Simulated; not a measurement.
# Yb2Zn2Sn2, PBE: a self-consistent calculation at fixed positions

Program: an electronic-structure code (development build), plane waves with its own PAW datasets. The cell matches entry 1527807 of the Crystallography Open Database, at 1.012 times its volume per atom.

## Input

Lengths are in Å, energies in eV and positions fractional. Keys for the starting density, mixing and convergence are left out.

```yaml
crystal:
  lattice:
    - [2.333764, 4.042196, 0.0]
    - [-2.333764, 4.042196, 0.0]
    - [0.0, 0.0, 7.505795]
  atoms:
    - { symbol: Yb, position: [0.0, 0.0, 0.25] }
    - { symbol: Yb, position: [0.0, 0.0, 0.75] }
    - { symbol: Zn, position: [0.3333, 0.3334, 0.0619] }
    - { symbol: Zn, position: [0.6666, 0.6667, 0.5619] }
    - { symbol: Sn, position: [0.3333, 0.3334, 0.4778] }
    - { symbol: Sn, position: [0.6666, 0.6667, 0.9778] }
kpoints:
  mp_grid: { grid: [5, 5, 3], shift: [0.0, 0.0, 0.5] }
magnetization:
  spin_polarized: false
scf:
  occupations: { method: fermi_dirac }
  lower_state_search: "off"
hamiltonian:
  pseudopotentials: { kind: paw }
  xc: pbe
basis:
  ecutwfc: 420
```

## Result

- Free energy: -46279.6936 eV per cell, -7713.2823 eV per atom (its zero depends on the PAW datasets)
- Energy extrapolated to zero smearing: -46279.6161 eV per cell
- Valence electrons: 100
- k-points at the start of the run: 24
- Spin: not polarised

Electrons near each atom are the smooth valence density's integral over a sphere (radii in Å: Yb 1.40, Zn 1.40, Sn 1.40). The spheres may overlap, only waves up to 11 Å⁻¹ are summed, and the values aren't ionic charges.

| Atom | Electrons |
|---|---|
| Yb 1 | 22.05 |
| Yb 2 | 22.05 |
| Zn 3 | 11.26 |
| Zn 4 | 11.26 |
| Sn 5 | 12.33 |
| Sn 6 | 12.33 |

Long-wave Fourier components of the smooth valence density, as its integral over the cell times exp(-iG·r), in electrons:

| h k l | d, Å | Re | Im |
|---|---|---|---|
| 0 1 0 | 4.042 | 18.1 | 0.01 |
| 1 0 0 | 4.042 | 18.1 | -0.01 |
| 1 1 0 | 4.042 | 18.2 | 0.00 |
| 0 0 2 | 3.753 | -4.82 | -7.90 |
| 0 1 1 | 3.559 | -8.33 | 1.31 |
| 0 1 -1 | 3.559 | 8.33 | 1.31 |
| 1 0 1 | 3.559 | -8.33 | 1.31 |
| 1 0 -1 | 3.559 | 8.33 | 1.31 |
| 1 1 1 | 3.559 | 8.33 | -1.31 |
| 1 1 -1 | 3.559 | -8.33 | -1.31 |
| 0 1 2 | 2.750 | -44.0 | 3.54 |
| 0 1 -2 | 2.750 | -44.0 | -3.53 |
| 1 0 2 | 2.750 | -44.0 | 3.53 |
| 1 0 -2 | 2.750 | -44.0 | -3.54 |

This state isn't known to be the ground state.
